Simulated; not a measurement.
# Si2Pt2La, a composed functional: a self-consistent calculation at fixed positions

Program: an electronic-structure code (development build), plane waves with its own PAW datasets. The cell is strained, with displaced atoms. It was generated, and needn't be a real material.

## Input

Lengths are in Å, energies in eV and positions fractional. Keys for the starting density, mixing and convergence are left out.

```yaml
crystal:
  lattice:
    - [-0.001409, 4.333002, -0.032857]
    - [4.171955, -0.001409, 0.025335]
    - [2.056233, 2.20346, -5.175221]
  atoms:
    - { symbol: Si, position: [0.351997, 0.385101, 0.25646] }
    - { symbol: Si, position: [0.647924, 0.636322, 0.734984] }
    - { symbol: Pt, position: [0.767953, 0.239484, 0.50611] }
    - { symbol: Pt, position: [0.284272, 0.743313, 0.486916] }
    - { symbol: La, position: [0.022321, 0.989286, 0.014628] }
kpoints:
  mp_grid: { grid: [5, 5, 4], shift: [0.0, 0.0, 0.0] }
magnetization:
  spin_polarized: false
scf:
  occupations: { method: fermi_dirac }
  lower_state_search: "off"
hamiltonian:
  pseudopotentials: { kind: paw }
  xc: { exchange: { pbe: 0.61, b88: 0.39 }, correlation: pbe }
basis:
  ecutwfc: 420
```

## Result

- Free energy: -32615.6885 eV per cell, -6523.1377 eV per atom (its zero depends on the PAW datasets)
- Energy extrapolated to zero smearing: -32615.6358 eV per cell
- Valence electrons: 55
- k-points at the start of the run: 51
- Spin: not polarised

Electrons near each atom are the smooth valence density's integral over a sphere (radii in Å: Si 1.40, Pt 1.40, La 1.40). The spheres may overlap, only waves up to 11 Å⁻¹ are summed, and the values aren't ionic charges.

| Atom | Electrons |
|---|---|
| Si 1 | 3.77 |
| Si 2 | 3.69 |
| Pt 3 | 17.23 |
| Pt 4 | 17.21 |
| La 5 | 8.22 |

Long-wave Fourier components of the smooth valence density, as its integral over the cell times exp(-iG·r), in electrons:

| h k l | d, Å | Re | Im |
|---|---|---|---|
| 0 0 1 | 5.171 | -22.8 | -1.37 |
| 1 0 1 | 4.017 | 2.58 | -1.44 |
| 1 0 0 | 3.975 | 2.19 | -0.62 |
| 0 1 0 | 3.885 | 3.44 | 0.59 |
| 0 1 1 | 3.853 | 4.55 | 0.06 |
| 1 -1 0 | 3.006 | -15.3 | 4.12 |
| 1 1 1 | 3.004 | -15.7 | 1.19 |
| 1 0 2 | 2.717 | 5.56 | -1.16 |
| 1 0 -1 | 2.678 | 6.53 | -0.59 |
| 0 1 -1 | 2.673 | 2.80 | 0.35 |
| 0 1 2 | 2.642 | 2.07 | -0.59 |
| 1 -1 1 | 2.620 | 21.5 | -4.59 |
| 1 1 2 | 2.600 | 21.5 | -1.98 |
| 1 1 0 | 2.596 | 21.3 | -2.24 |

This state isn't known to be the ground state.
